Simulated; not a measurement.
# Tl4Se8Co7Ir, r2SCAN: a self-consistent calculation at fixed positions

Program: an electronic-structure code (development build), plane waves with its own PAW datasets. The cell is a crystal's, with a point defect. It was generated, and needn't be a real material.

## Input

Lengths are in Å, energies in eV and positions fractional. Keys for the starting density, mixing and convergence are left out.

```yaml
crystal:
  lattice:
    - [3.963377, 7.782702, 0.016461]
    - [7.982606, -0.027926, 0.056206]
    - [1.939379, 1.952395, -6.858884]
  atoms:
    - { symbol: Tl, position: [0.003443, 0.993163, 0.006628] }
    - { symbol: Tl, position: [0.03774, 0.500782, 0.975418] }
    - { symbol: Tl, position: [0.535108, 0.242256, 0.004557] }
    - { symbol: Tl, position: [0.496423, 0.767628, 0.03653] }
    - { symbol: Se, position: [0.203827, 0.073993, 0.272592] }
    - { symbol: Se, position: [0.189448, 0.547458, 0.317313] }
    - { symbol: Se, position: [0.66208, 0.35322, 0.2905] }
    - { symbol: Se, position: [0.662941, 0.868556, 0.289632] }
    - { symbol: Se, position: [0.337206, 0.128608, 0.698934] }
    - { symbol: Se, position: [0.299858, 0.68856, 0.743518] }
    - { symbol: Se, position: [0.815629, 0.387958, 0.729717] }
    - { symbol: Se, position: [0.833203, 0.884079, 0.716043] }
    - { symbol: Co, position: [0.363779, 0.454333, 0.469495] }
    - { symbol: Ir, position: [0.347667, 0.929227, 0.5005] }
    - { symbol: Co, position: [0.883195, 0.206281, 0.500328] }
    - { symbol: Co, position: [0.866544, 0.70817, 0.537997] }
    - { symbol: Co, position: [0.112726, 0.314159, 0.495834] }
    - { symbol: Co, position: [0.129841, 0.801968, 0.510715] }
    - { symbol: Co, position: [0.638827, 0.054325, 0.517652] }
    - { symbol: Co, position: [0.631083, 0.531167, 0.532799] }
kpoints:
  mp_grid: { grid: [3, 3, 3], shift: [0.5, 0.5, 0.5] }
magnetization:
  spin_polarized: false
scf:
  occupations: { method: fermi_dirac }
  lower_state_search: "off"
hamiltonian:
  pseudopotentials: { kind: paw }
  xc: r2scan
basis:
  ecutwfc: 500
```

## Result

- Free energy: -137526.0190 eV per cell, -6876.3009 eV per atom (its zero depends on the PAW datasets)
- Energy extrapolated to zero smearing: -137525.6311 eV per cell
- Valence electrons: 316
- k-points at the start of the run: 14
- Spin: not polarised

Electrons near each atom are the smooth valence density's integral over a sphere (radii in Å: Tl 1.40, Se 1.40, Co 1.39, Ir 1.40). The spheres may overlap, only waves up to 11 Å⁻¹ are summed, and the values aren't ionic charges.

| Atom | Electrons |
|---|---|
| Tl 1 | 11.15 |
| Tl 2 | 11.16 |
| Tl 3 | 11.19 |
| Tl 4 | 11.19 |
| Se 5 | 15.37 |
| Se 6 | 15.63 |
| Se 7 | 15.12 |
| Se 8 | 15.05 |
| Se 9 | 15.16 |
| Se 10 | 15.20 |
| Se 11 | 15.22 |
| Se 12 | 15.46 |
| Co 13 | 17.05 |
| Ir 14 | 16.36 |
| Co 15 | 16.59 |
| Co 16 | 16.86 |
| Co 17 | 16.74 |
| Co 18 | 16.76 |
| Co 19 | 16.65 |
| Co 20 | 16.53 |

Long-wave Fourier components of the smooth valence density, as its integral over the cell times exp(-iG·r), in electrons:

| h k l | d, Å | Re | Im |
|---|---|---|---|
| 1 0 0 | 7.495 | 0.42 | -3.80 |
| 0 1 0 | 7.079 | 3.25 | 0.87 |
| 0 0 1 | 6.870 | -107 | 6.01 |
| 1 1 0 | 6.633 | 5.55 | 1.86 |
| 1 0 1 | 5.945 | -13.8 | 13.3 |
| 1 1 1 | 5.925 | 0.92 | 0.88 |
| 0 1 1 | 5.240 | -6.01 | 2.77 |
| 0 1 -1 | 4.669 | 14.6 | 0.84 |
| 1 0 -1 | 4.486 | 4.92 | -10.7 |
| 1 -1 0 | 4.352 | -10.7 | -0.85 |
| 2 1 1 | 4.220 | 2.05 | 6.09 |
| 1 1 -1 | 4.105 | -2.05 | -3.12 |
| 2 1 0 | 4.045 | -8.63 | 3.08 |
| 1 2 0 | 3.847 | -43.9 | -8.19 |

This state isn't known to be the ground state.
